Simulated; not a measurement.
# CrCaF6, r2SCAN +U: a self-consistent calculation at fixed positions

Program: an electronic-structure code (development build), plane waves with its own PAW datasets. The cell is strained, with displaced atoms. It was generated, and needn't be a real material.

## Input

Lengths are in Å, energies in eV and positions fractional. Keys for the starting density, mixing and convergence are left out.

```yaml
crystal:
  lattice:
    - [2.718322, 4.669112, 0.050311]
    - [-2.830082, 4.733636, 0.08259]
    - [0.008715, -3.06641, 4.882412]
  atoms:
    - { symbol: Cr, position: [0.999023, 0.990461, 0.983461] }
    - { symbol: Ca, position: [0.490428, 0.480322, 0.478583] }
    - { symbol: F, position: [0.229482, 0.620888, 0.784851] }
    - { symbol: F, position: [0.905275, 0.240154, 0.77188] }
    - { symbol: F, position: [0.615051, 0.913089, 0.746514] }
    - { symbol: F, position: [0.791364, 0.379729, 0.232044] }
    - { symbol: F, position: [0.054328, 0.80315, 0.220928] }
    - { symbol: F, position: [0.368231, 0.066877, 0.215618] }
kpoints:
  mp_grid: { grid: [4, 4, 4], shift: [0.0, 0.0, 0.5] }
magnetization:
  spin_polarized: true
scf:
  occupations: { method: fermi_dirac, width: 0.0368 }
hamiltonian:
  pseudopotentials: { kind: paw }
  xc: r2scan
  hubbard: { projectors: atomic, sites: [{ species: Cr, l: d, u_eff: 1.13 }] }
basis:
  ecutwfc: 500
```

## Result

- Free energy: -10069.4647 eV per cell, -1258.6831 eV per atom (its zero depends on the PAW datasets)
- Energy extrapolated to zero smearing: -10069.4647 eV per cell
- Valence electrons: 66
- k-points at the start of the run: 32
- Spin: collinear
- Total spin moment of the cell: about 2.0 μB

Electrons near each atom are the smooth valence density's integral over a sphere (radii in Å: Cr 1.40, Ca 1.40, F 0.96). The spheres may overlap, only waves up to 11 Å⁻¹ are summed, and the values aren't ionic charges. The spin moments are the program's own, from other spheres that don't overlap.

| Atom | Electrons | Spin moment, μB |
|---|---|---|
| Cr 1 | 13.49 | 1.84 |
| Ca 2 | 8.32 | 0.00 |
| F 3 | 6.68 | -0.02 |
| F 4 | 6.69 | -0.03 |
| F 5 | 6.66 | -0.04 |
| F 6 | 6.67 | -0.04 |
| F 7 | 6.68 | -0.04 |
| F 8 | 6.69 | -0.02 |

Eigenvalues of the Hubbard occupation matrices (spin up; spin down):

- Cr 1 3d: 0.44 0.47 0.49 0.96 0.96; 0.19 0.20 0.24 0.39 0.40

Long-wave Fourier components of the smooth valence density, as its integral over the cell times exp(-iG·r), in electrons:

| h k l | d, Å | Re | Im |
|---|---|---|---|
| 0 0 1 | 4.925 | 9.34 | 0.25 |
| 0 1 0 | 4.620 | 8.34 | 0.13 |
| 1 0 0 | 4.510 | 8.41 | 0.49 |
| 1 1 -1 | 4.443 | 9.39 | -0.64 |
| 1 1 0 | 4.016 | 19.5 | -0.03 |
| 0 1 -1 | 3.997 | 19.4 | 1.27 |
| 1 0 -1 | 3.975 | 20.4 | -1.13 |
| 0 1 1 | 2.968 | 12.3 | 1.41 |
| 1 0 1 | 2.917 | 13.5 | -1.14 |
| 1 1 -2 | 2.866 | 13.3 | -2.60 |
| 1 -1 0 | 2.773 | -0.65 | -0.96 |
| 1 2 -1 | 2.755 | -2.29 | 2.49 |
| 2 1 -1 | 2.701 | 0.15 | -0.20 |
| 1 1 1 | 2.533 | 1.02 | -0.02 |

This state isn't known to be the ground state.
